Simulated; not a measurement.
# Rb2Ga2Cu2Te6, a composed functional: a self-consistent calculation at fixed positions

Program: an electronic-structure code (development build), plane waves with its own PAW datasets. The cell is a known structure type with other elements put in, then strained and with its atoms displaced. It was generated, and needn't be a real material.

## Input

Lengths are in Å, energies in eV and positions fractional. Keys for the starting density, mixing and convergence are left out.

```yaml
crystal:
  lattice:
    - [4.279232, 0.018987, 0.060748]
    - [2.105343, -7.752629, 0.030345]
    - [-0.156818, -4.1e-05, -11.0042]
  atoms:
    - { symbol: Rb, position: [0.748538, 0.516496, 0.749935] }
    - { symbol: Rb, position: [0.250823, 0.476409, 0.253934] }
    - { symbol: Ga, position: [0.00139, 0.999155, 0.998323] }
    - { symbol: Ga, position: [0.990959, 0.004722, 0.50639] }
    - { symbol: Cu, position: [0.462718, 0.072884, 0.755394] }
    - { symbol: Cu, position: [0.551399, 0.925091, 0.251216] }
    - { symbol: Te, position: [0.058314, 0.887897, 0.746135] }
    - { symbol: Te, position: [0.932766, 0.121423, 0.251982] }
    - { symbol: Te, position: [0.374858, 0.242214, 0.938067] }
    - { symbol: Te, position: [0.633831, 0.758908, 0.44078] }
    - { symbol: Te, position: [0.603671, 0.761757, 0.058045] }
    - { symbol: Te, position: [0.380254, 0.245459, 0.559462] }
kpoints:
  mp_grid: { grid: [4, 3, 2], shift: [0.5, 0.5, 0.0] }
magnetization:
  spin_polarized: false
scf:
  occupations: { method: fermi_dirac, width: 0.0236 }
  lower_state_search: "off"
hamiltonian:
  pseudopotentials: { kind: paw }
  xc: { exchange: { pbe: 0.64, rpw86: 0.36 }, correlation: pbesol }
basis:
  ecutwfc: 420
```

## Result

- Free energy: -69509.9364 eV per cell, -5792.4947 eV per atom (its zero depends on the PAW datasets)
- Energy extrapolated to zero smearing: -69509.9290 eV per cell
- Valence electrons: 178
- k-points at the start of the run: 12
- Spin: not polarised

Electrons near each atom are the smooth valence density's integral over a sphere (radii in Å: Rb 1.40, Ga 1.40, Cu 1.40, Te 1.40). The spheres may overlap, only waves up to 11 Å⁻¹ are summed, and the values aren't ionic charges.

| Atom | Electrons |
|---|---|
| Rb 1 | 7.46 |
| Rb 2 | 7.47 |
| Ga 3 | 11.73 |
| Ga 4 | 11.75 |
| Cu 5 | 18.71 |
| Cu 6 | 18.67 |
| Te 7 | 14.19 |
| Te 8 | 14.15 |
| Te 9 | 14.16 |
| Te 10 | 14.14 |
| Te 11 | 14.14 |
| Te 12 | 14.13 |

Long-wave Fourier components of the smooth valence density, as its integral over the cell times exp(-iG·r), in electrons:

| h k l | d, Å | Re | Im |
|---|---|---|---|
| 0 0 1 | 11.001 | -0.33 | 0.98 |
| 0 1 0 | 7.762 | 65.9 | -1.11 |
| 0 1 -1 | 6.343 | -15.1 | -0.82 |
| 0 1 1 | 6.342 | 16.5 | 1.05 |
| 0 0 2 | 5.500 | -13.1 | 1.24 |
| 0 1 -2 | 4.488 | -14.0 | 0.64 |
| 0 1 2 | 4.487 | -11.7 | 0.88 |
| 1 0 0 | 4.133 | -23.1 | 2.03 |
| 1 1 0 | 4.115 | -24.5 | 1.51 |
| 1 0 -1 | 3.905 | -20.1 | -2.58 |
| 1 1 -1 | 3.889 | 14.3 | -2.98 |
| 0 2 0 | 3.881 | 7.03 | 1.27 |
| 1 0 1 | 3.835 | 16.2 | -2.06 |
| 1 1 1 | 3.820 | -14.0 | -1.32 |

This state isn't known to be the ground state.
